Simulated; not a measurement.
# RePd2, ωPBEh: a self-consistent calculation at fixed positions

Program: an electronic-structure code (development build), plane waves with its own PAW datasets. The cell is a known structure type with other elements put in, then strained and with its atoms displaced. It was generated, and needn't be a real material.

## Input

Lengths are in Å, energies in eV and positions fractional. Keys for the starting density, mixing and convergence are left out.

```yaml
crystal:
  lattice:
    - [-0.011616, 3.288461, -0.005791]
    - [3.281219, -0.011616, 0.003103]
    - [1.63104, 1.645443, -3.973248]
  atoms:
    - { symbol: Re, position: [0.9364, 0.968273, 0.028484] }
    - { symbol: Pd, position: [0.371347, 0.269096, 0.311439] }
    - { symbol: Pd, position: [0.628312, 0.600482, 0.703887] }
kpoints:
  mp_grid: { grid: [4, 4, 3], shift: [0, 0, 0] }
magnetization:
  spin_polarized: false
scf:
  occupations: { method: fermi_dirac }
hamiltonian:
  pseudopotentials: { kind: paw }
  xc: wpbeh
basis:
  ecutwfc: 420
```

## Result

The hybrid ran on the mesh above. Its free energy and density were then corrected to a 6×6×5 mesh, by adding the change that a PBE run showed between the two meshes.

- Free energy: -24802.5197 eV per cell, -8267.5066 eV per atom (its zero depends on the PAW datasets)
- Valence electrons: 51
- k-points at the start of the run: 26
- Spin: not polarised

Electrons near each atom are the smooth valence density's integral over a sphere (radii in Å: Re 1.40, Pd 1.40). The spheres may overlap, only waves up to 11 Å⁻¹ are summed, and the values aren't ionic charges.

| Atom | Electrons |
|---|---|
| Re 1 | 13.77 |
| Pd 2 | 17.94 |
| Pd 3 | 17.78 |

Long-wave Fourier components of the smooth valence density, as its integral over the cell times exp(-iG·r), in electrons:

| h k l | d, Å | Re | Im |
|---|---|---|---|
| 0 0 1 | 3.972 | 1.06 | -1.40 |
| 1 0 1 | 3.042 | -2.59 | 2.32 |
| 0 1 0 | 3.035 | -2.82 | -3.11 |
| 1 0 0 | 3.035 | -8.68 | 3.23 |
| 0 1 1 | 3.031 | -5.97 | -5.24 |
| 1 -1 0 | 2.331 | 21.8 | -5.85 |
| 1 1 1 | 2.314 | 22.0 | 8.69 |
| 1 0 2 | 2.066 | 20.1 | -1.26 |
| 0 1 -1 | 2.062 | 18.0 | 8.47 |
| 1 0 -1 | 2.059 | 18.0 | 3.28 |
| 0 1 2 | 2.059 | 18.4 | 3.68 |
| 1 -1 1 | 2.014 | -2.73 | 3.65 |
| 1 -1 -1 | 2.007 | 2.75 | 2.22 |
| 1 1 2 | 2.001 | -1.08 | -0.71 |

This state isn't known to be the ground state.
